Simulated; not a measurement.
# Zr2SbMnO6, a composed functional: a self-consistent calculation at fixed positions

Program: an electronic-structure code (development build), plane waves with its own PAW datasets. The cell is a known structure type with other elements put in, at an estimated volume. It was generated, and needn't be a real material.

## Input

Lengths are in Å, energies in eV and positions fractional. Keys for the starting density, mixing and convergence are left out.

```yaml
crystal:
  lattice:
    - [0.0, 5.19778876, 0.0]
    - [5.19778876, 0.0, 0.0]
    - [2.59889438, 2.59889438, -3.78076551]
  atoms:
    - { symbol: Zr, position: [0.258, 0.758, 0.484] }
    - { symbol: Zr, position: [0.758, 0.258, 0.484] }
    - { symbol: Sb, position: [0.001, 0.001, 0.998] }
    - { symbol: Mn, position: [0.496, 0.496, 0.008] }
    - { symbol: O, position: [0.767, 0.767, 0.466] }
    - { symbol: O, position: [0.232, 0.232, 0.536] }
    - { symbol: O, position: [0.263, 0.263, 0.956] }
    - { symbol: O, position: [0.263, 0.781, 0.956] }
    - { symbol: O, position: [0.781, 0.781, 0.956] }
    - { symbol: O, position: [0.781, 0.263, 0.956] }
kpoints:
  mp_grid: { grid: [4, 4, 5], shift: [0.5, 0.5, 0.5] }
magnetization:
  spin_polarized: false
scf:
  occupations: { method: gaussian, width: 0.1403 }
  lower_state_search: "off"
hamiltonian:
  pseudopotentials: { kind: paw }
  xc:
    exchange: { pbe: { weight: 1.0, kappa: 0.506, mu: 0.1197 } }
    correlation: { pbe: { weight: 1.0, beta: 0.0438 } }
basis:
  ecutwfc: 420
```

## Result

- Free energy: -21872.3535 eV per cell, -2187.2353 eV per atom (its zero depends on the PAW datasets)
- Energy extrapolated to zero smearing: -21872.3288 eV per cell
- Valence electrons: 90
- k-points at the start of the run: 26
- Spin: not polarised

Electrons near each atom are the smooth valence density's integral over a sphere (radii in Å: Zr 1.40, Sb 1.40, Mn 1.40, O 0.95). The spheres may overlap, only waves up to 11 Å⁻¹ are summed, and the values aren't ionic charges.

| Atom | Electrons |
|---|---|
| Zr 1 | 9.86 |
| Zr 2 | 9.86 |
| Sb 3 | 16.70 |
| Mn 4 | 15.82 |
| O 5 | 5.86 |
| O 6 | 5.92 |
| O 7 | 5.90 |
| O 8 | 5.90 |
| O 9 | 5.90 |
| O 10 | 5.90 |

Long-wave Fourier components of the smooth valence density, as its integral over the cell times exp(-iG·r), in electrons:

| h k l | d, Å | Re | Im |
|---|---|---|---|
| 0 1 0 | 4.283 | 1.03 | -0.60 |
| 0 1 1 | 4.283 | 1.03 | 0.60 |
| 1 0 0 | 4.283 | 1.03 | -0.60 |
| 1 0 1 | 4.283 | 1.03 | 0.60 |
| 0 0 1 | 3.781 | 16.9 | 3.60 |
| 1 1 1 | 3.675 | 17.3 | 0.00 |
| 1 -1 0 | 3.675 | 17.3 | 0.00 |
| 1 1 0 | 2.635 | 19.5 | -0.64 |
| 1 1 2 | 2.635 | 19.5 | 0.64 |
| 1 -1 1 | 2.635 | 19.5 | 0.64 |
| 1 -1 -1 | 2.635 | 19.5 | -0.64 |
| 0 2 1 | 2.599 | 19.1 | 0.00 |
| 2 0 1 | 2.599 | 19.1 | 0.00 |
| 0 1 2 | 2.268 | -3.22 | 1.15 |

This state isn't known to be the ground state.
